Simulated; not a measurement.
# Au2Ga2Os2, r2SCAN: a self-consistent calculation at fixed positions

Program: an electronic-structure code (development build), plane waves with its own PAW datasets. The cell is a known structure type with other elements put in, at an estimated volume. It was generated, and needn't be a real material.

## Input

Lengths are in Å, energies in eV and positions fractional. Keys for the starting density, mixing and convergence are left out.

```yaml
crystal:
  lattice:
    - [3.263489, 0.0, 0.0]
    - [0.0, 3.263489, 0.0]
    - [0.0, 0.0, 8.228707]
  atoms:
    - { symbol: Au, position: [0.75, 0.75, 0.73063] }
    - { symbol: Au, position: [0.25, 0.25, 0.26937] }
    - { symbol: Ga, position: [0.25, 0.25, 0.9146] }
    - { symbol: Ga, position: [0.75, 0.75, 0.0854] }
    - { symbol: Os, position: [0.75, 0.75, 0.4152] }
    - { symbol: Os, position: [0.25, 0.25, 0.5848] }
kpoints:
  mp_grid: { grid: [6, 6, 3], shift: [0.0, 0.0, 0.5] }
magnetization:
  spin_polarized: false
scf:
  occupations: { method: gaussian, width: 0.0742 }
  lower_state_search: "off"
hamiltonian:
  pseudopotentials: { kind: paw }
  xc: r2scan
basis:
  ecutwfc: 500
```

## Result

- Free energy: -56698.6851 eV per cell, -9449.7809 eV per atom (its zero depends on the PAW datasets)
- Energy extrapolated to zero smearing: -56698.6801 eV per cell
- Valence electrons: 96
- k-points at the start of the run: 20
- Spin: not polarised

Electrons near each atom are the smooth valence density's integral over a sphere (radii in Å: Au 1.40, Ga 1.40, Os 1.40). The spheres may overlap, only waves up to 11 Å⁻¹ are summed, and the values aren't ionic charges.

| Atom | Electrons |
|---|---|
| Au 1 | 18.38 |
| Au 2 | 18.38 |
| Ga 3 | 12.22 |
| Ga 4 | 12.22 |
| Os 5 | 15.19 |
| Os 6 | 15.19 |

Long-wave Fourier components of the smooth valence density, as its integral over the cell times exp(-iG·r), in electrons:

| h k l | d, Å | Re | Im |
|---|---|---|---|
| 0 0 1 | 8.229 | -8.69 | 0.00 |
| 0 0 2 | 4.114 | -6.82 | 0.00 |
| 0 1 1 | 3.034 | -4.77 | 0.00 |
| 0 1 -1 | 3.034 | 4.77 | 0.00 |
| 1 0 1 | 3.034 | -4.77 | 0.00 |
| 1 0 -1 | 3.034 | 4.77 | 0.00 |
| 0 0 3 | 2.743 | 7.42 | 0.00 |
| 0 1 2 | 2.557 | 6.09 | 0.00 |
| 0 1 -2 | 2.557 | -6.09 | 0.00 |
| 1 0 2 | 2.557 | 6.09 | 0.00 |
| 1 0 -2 | 2.557 | -6.09 | 0.00 |
| 1 1 0 | 2.308 | -46.0 | 0.00 |
| 1 -1 0 | 2.308 | 46.0 | 0.00 |
| 1 1 1 | 2.222 | -0.38 | 0.00 |

This state isn't known to be the ground state.
